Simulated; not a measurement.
# W2C2, PBE +U with spin-orbit coupling: a self-consistent calculation at fixed positions

Program: an electronic-structure code (development build), plane waves with its own PAW datasets. The cell matches entry 2102301 of the Crystallography Open Database, at 1.040 times its volume per atom.

## Input

Lengths are in Å, energies in eV and positions fractional. Keys for the starting density, mixing and convergence are left out.

```yaml
crystal:
  lattice:
    - [1.46634149, 2.53977743, 0.0]
    - [4.39902447, -2.53977743, 0.0]
    - [0.0, 0.0, 2.86662289]
  atoms:
    - { symbol: W, position: [0.0, 0.0, 0.0], spin: 1, spin_axis: [0.0, 0.0, 1.0] }
    - { symbol: W, position: [0.5, 0.5, 0.0], spin: 1, spin_axis: [0.0, 0.0, 1.0] }
    - { symbol: C, position: [0.0, 0.66667, 0.5] }
    - { symbol: C, position: [0.5, 0.16667, 0.5] }
kpoints:
  mp_grid: { grid: [6, 4, 6], shift: [0.0, 0.5, 0.0] }
magnetization:
  noncollinear: true
  spin_orbit: true
scf:
  occupations: { method: fermi_dirac }
hamiltonian:
  pseudopotentials: { kind: paw_fr }
  xc: pbe
  hubbard:
    projectors: all-electron-ortho-atomic
    sites: [{ species: W, l: d, u_eff: 1.6 }]
basis:
  ecutwfc: 420
```

## Result

- Free energy: -21317.4056 eV per cell, -5329.3514 eV per atom (its zero depends on the PAW datasets)
- Energy extrapolated to zero smearing: -21317.3967 eV per cell
- Valence electrons: 36
- k-points at the start of the run: 48
- Spin: spinor wavefunctions, with every site's spin moment under 0.01 μB

Electrons near each atom are the smooth valence density's integral over a sphere (radii in Å: W 1.40, C 1.06). The spheres may overlap, only waves up to 11 Å⁻¹ are summed, and the values aren't ionic charges.

| Atom | Electrons |
|---|---|
| W 1 | 12.86 |
| W 2 | 12.86 |
| C 3 | 4.04 |
| C 4 | 4.04 |

Eigenvalues of the Hubbard occupation matrices (spin and orbital together):

- W 1 5d: 0.41 0.41 0.42 0.42 0.45 0.45 0.53 0.53 0.53 0.53
- W 2 5d: 0.41 0.41 0.42 0.42 0.45 0.45 0.53 0.53 0.53 0.53

Long-wave Fourier components of the smooth valence density, as its integral over the cell times exp(-iG·r), in electrons:

| h k l | d, Å | Re | Im |
|---|---|---|---|
| 0 0 1 | 2.867 | 9.32 | 0.00 |
| 0 2 0 | 2.540 | 9.80 | -3.28 |
| 1 -1 0 | 2.540 | 9.81 | -3.28 |
| 1 1 0 | 2.540 | 9.81 | 3.28 |
| 0 2 1 | 1.901 | 7.99 | 1.87 |
| 0 2 -1 | 1.901 | 7.99 | 1.87 |
| 1 -1 1 | 1.901 | 7.99 | 1.87 |
| 1 -1 -1 | 1.901 | 7.99 | 1.87 |
| 1 1 1 | 1.901 | 7.99 | -1.87 |
| 1 1 -1 | 1.901 | 7.99 | -1.87 |
| 1 -3 0 | 1.466 | 4.26 | 0.00 |
| 1 3 0 | 1.466 | 4.26 | 0.00 |
| 2 0 0 | 1.466 | 4.26 | 0.00 |
| 0 0 2 | 1.433 | 3.89 | 0.00 |

This state isn't known to be the ground state.
